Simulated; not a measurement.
# VPt3, PBE +U with spin-orbit coupling: a self-consistent calculation at fixed positions

Program: an electronic-structure code (development build), plane waves with its own PAW datasets. The cell is strained, with displaced atoms. It was generated, and needn't be a real material.

## Input

Lengths are in Å, energies in eV and positions fractional. Keys for the starting density, mixing and convergence are left out.

```yaml
crystal:
  lattice:
    - [3.934822, 0.000269, 0.000306]
    - [0.000269, 3.93481, 5.9e-05]
    - [0.000306, 5.9e-05, 3.934448]
  atoms:
    - { symbol: V, position: [0.074725, 0.943553, 0.065231], spin: 2, spin_axis: [8.0e-05, 1.0e-05, 1.0] }
    - { symbol: Pt, position: [0.999099, 0.478881, 0.524641] }
    - { symbol: Pt, position: [0.497598, 0.954946, 0.473962] }
    - { symbol: Pt, position: [0.482882, 0.509225, 0.961277] }
kpoints:
  mp_grid: { grid: [5, 5, 5], shift: [0.5, 0.5, 0.5] }
magnetization:
  noncollinear: true
  spin_orbit: true
scf:
  occupations: { method: fermi_dirac }
hamiltonian:
  pseudopotentials: { kind: paw_fr }
  xc: pbe
  hubbard:
    projectors: all-electron-ortho-atomic
    sites: [{ species: V, l: d, u_eff: 4.35 }]
basis:
  ecutwfc: 420
```

## Result

- Free energy: -40582.2460 eV per cell, -10145.5615 eV per atom (its zero depends on the PAW datasets)
- Energy extrapolated to zero smearing: -40582.1973 eV per cell
- Valence electrons: 67
- k-points at the start of the run: 125
- Spin: spinor wavefunctions
- Total spin moment of the cell: about (-0.1, 1.7, 0.2) μB

Electrons near each atom are the smooth valence density's integral over a sphere (radii in Å: V 1.40, Pt 1.40). The spheres may overlap, only waves up to 11 Å⁻¹ are summed, and the values aren't ionic charges. The spin moments are the program's own, under a smooth weight round each atom that overlaps its neighbours', so an atom can show some of a neighbour's spin and they needn't add up to the total.

| Atom | Electrons | Spin moment (x, y, z), μB |
|---|---|---|
| V 1 | 12.45 | -0.09, 1.76, 0.20 |
| Pt 2 | 17.17 | 0.01, -0.08, -0.01 |
| Pt 3 | 17.24 | 0.00, -0.08, -0.01 |
| Pt 4 | 17.25 | 0.01, -0.09, -0.01 |

Eigenvalues of the Hubbard occupation matrices (spin and orbital together):

- V 1 3d: 0.10 0.11 0.15 0.17 0.20 0.26 0.32 0.43 0.95 0.96

Long-wave Fourier components of the smooth valence density, as its integral over the cell times exp(-iG·r), in electrons:

| h k l | d, Å | Re | Im |
|---|---|---|---|
| 1 0 0 | 3.935 | -4.46 | -6.02 |
| 0 1 0 | 3.935 | -4.49 | 6.14 |
| 0 0 1 | 3.934 | -4.35 | -0.87 |
| 1 1 0 | 2.783 | -1.76 | -4.76 |
| 1 0 1 | 2.782 | -4.55 | -6.26 |
| 0 1 1 | 2.782 | -1.10 | -6.86 |
| 0 1 -1 | 2.782 | -4.32 | 10.1 |
| 1 -1 0 | 2.782 | -4.50 | -0.20 |
| 1 0 -1 | 2.782 | -2.17 | -2.23 |
| 1 1 1 | 2.272 | 27.8 | 2.31 |
| 1 -1 1 | 2.272 | 24.4 | -6.01 |
| 1 1 -1 | 2.272 | 29.0 | 3.69 |
| 1 -1 -1 | 2.272 | 28.5 | -6.25 |
| 2 0 0 | 1.967 | 21.6 | -2.94 |

This state isn't known to be the ground state.
